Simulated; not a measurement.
# Lu, PBE: a self-consistent calculation at fixed positions

Program: an electronic-structure code (development build), plane waves with its own PAW datasets. The cell is a known structure type with other elements put in, at an estimated volume. It was generated, and needn't be a real material.

## Input

Lengths are in Å, energies in eV and positions fractional. Keys for the starting density, mixing and convergence are left out.

```yaml
crystal:
  lattice:
    - [-1.925118, 1.925118, 1.925118]
    - [1.925118, -1.925118, 1.925118]
    - [1.925118, 1.925118, -1.925118]
  atoms:
    - { symbol: Lu, position: [0.0, 0.0, 0.0] }
kpoints:
  mp_grid: { grid: [7, 7, 7], shift: [0.5, 0.5, 0.5] }
magnetization:
  spin_polarized: false
scf:
  occupations: { method: fermi_dirac, width: 0.0444 }
  lower_state_search: "off"
hamiltonian:
  pseudopotentials: { kind: paw }
  xc: pbe
basis:
  ecutwfc: 420
```

## Result

- Free energy: -14732.2807 eV per cell, -14732.2807 eV per atom (its zero depends on the PAW datasets)
- Energy extrapolated to zero smearing: -14732.2689 eV per cell
- Valence electrons: 25
- k-points at the start of the run: 20
- Spin: not polarised

Electrons near each atom are the smooth valence density's integral over a sphere (radii in Å: Lu 1.40). The spheres may overlap, only waves up to 11 Å⁻¹ are summed, and the values aren't ionic charges.

| Atom | Electrons |
|---|---|
| Lu 1 | 22.86 |

Long-wave Fourier components of the smooth valence density, as its integral over the cell times exp(-iG·r), in electrons:

| h k l | d, Å | Re | Im |
|---|---|---|---|
| 0 0 1 | 2.723 | 16.1 | 0.00 |
| 0 1 0 | 2.723 | 16.1 | 0.00 |
| 0 1 -1 | 2.723 | 16.1 | 0.00 |
| 1 0 0 | 2.723 | 16.1 | 0.00 |
| 1 0 -1 | 2.723 | 16.1 | 0.00 |
| 1 -1 0 | 2.723 | 16.1 | 0.00 |
| 1 1 -1 | 1.925 | 12.2 | 0.00 |
| 1 -1 1 | 1.925 | 12.2 | 0.00 |
| 1 -1 -1 | 1.925 | 12.2 | 0.00 |
| 1 1 0 | 1.572 | 9.25 | 0.00 |
| 0 1 1 | 1.572 | 9.25 | 0.00 |
| 0 1 -2 | 1.572 | 9.25 | 0.00 |
| 0 2 -1 | 1.572 | 9.25 | 0.00 |
| 1 0 1 | 1.572 | 9.25 | 0.00 |

This state isn't known to be the ground state.
